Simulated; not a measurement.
# Mn3Sb, a composed functional: a self-consistent calculation at fixed positions

Program: an electronic-structure code (development build), plane waves with its own PAW datasets. The cell is a crystal's, with a point defect. It was generated, and needn't be a real material.

## Input

Lengths are in Å, energies in eV and positions fractional. Keys for the starting density, mixing and convergence are left out.

```yaml
crystal:
  lattice:
    - [4.093169, 0.127513, 0.019752]
    - [0.127513, 3.910056, -0.003351]
    - [0.019752, -0.003351, 4.205071]
  atoms:
    - { symbol: Mn, position: [0.104306, 0.409722, 0.530957] }
    - { symbol: Mn, position: [0.515955, 0.94695, 0.421364] }
    - { symbol: Sb, position: [0.483185, 0.524745, 0.994488] }
    - { symbol: Mn, position: [0.038425, 0.043607, 0.021128] }
kpoints:
  mp_grid: { grid: [5, 5, 4], shift: [0.5, 0.5, 0.0] }
magnetization:
  spin_polarized: false
scf:
  occupations: { method: fermi_dirac }
  lower_state_search: "off"
hamiltonian:
  pseudopotentials: { kind: paw }
  xc: { exchange: r2scan, correlation: pbesol }
basis:
  ecutwfc: 500
```

## Result

- Free energy: -18226.4254 eV per cell, -4556.6064 eV per atom (its zero depends on the PAW datasets)
- Energy extrapolated to zero smearing: -18226.2823 eV per cell
- Valence electrons: 60
- k-points at the start of the run: 51
- Spin: not polarised

Electrons near each atom are the smooth valence density's integral over a sphere (radii in Å: Mn 1.40, Sb 1.40). The spheres may overlap, only waves up to 11 Å⁻¹ are summed, and the values aren't ionic charges.

| Atom | Electrons |
|---|---|
| Mn 1 | 14.46 |
| Mn 2 | 14.49 |
| Sb 3 | 13.32 |
| Mn 4 | 14.46 |

Long-wave Fourier components of the smooth valence density, as its integral over the cell times exp(-iG·r), in electrons:

| h k l | d, Å | Re | Im |
|---|---|---|---|
| 0 0 1 | 4.205 | 0.42 | -4.74 |
| 1 0 0 | 4.087 | -1.55 | -10.3 |
| 0 1 0 | 3.904 | 2.21 | -4.11 |
| 1 0 1 | 2.945 | 3.66 | 6.81 |
| 1 1 0 | 2.917 | -2.53 | -7.05 |
| 1 0 -1 | 2.917 | 0.78 | -2.89 |
| 0 1 -1 | 2.864 | -1.14 | 8.86 |
| 0 1 1 | 2.858 | 3.39 | -6.81 |
| 1 -1 0 | 2.737 | 5.57 | 15.8 |
| 1 1 1 | 2.403 | 29.2 | -2.07 |
| 1 1 -1 | 2.391 | 32.6 | -5.32 |
| 1 -1 1 | 2.302 | 24.8 | -6.68 |
| 1 -1 -1 | 2.286 | 24.3 | -11.1 |
| 0 0 2 | 2.103 | 25.3 | 1.92 |

This state isn't known to be the ground state.
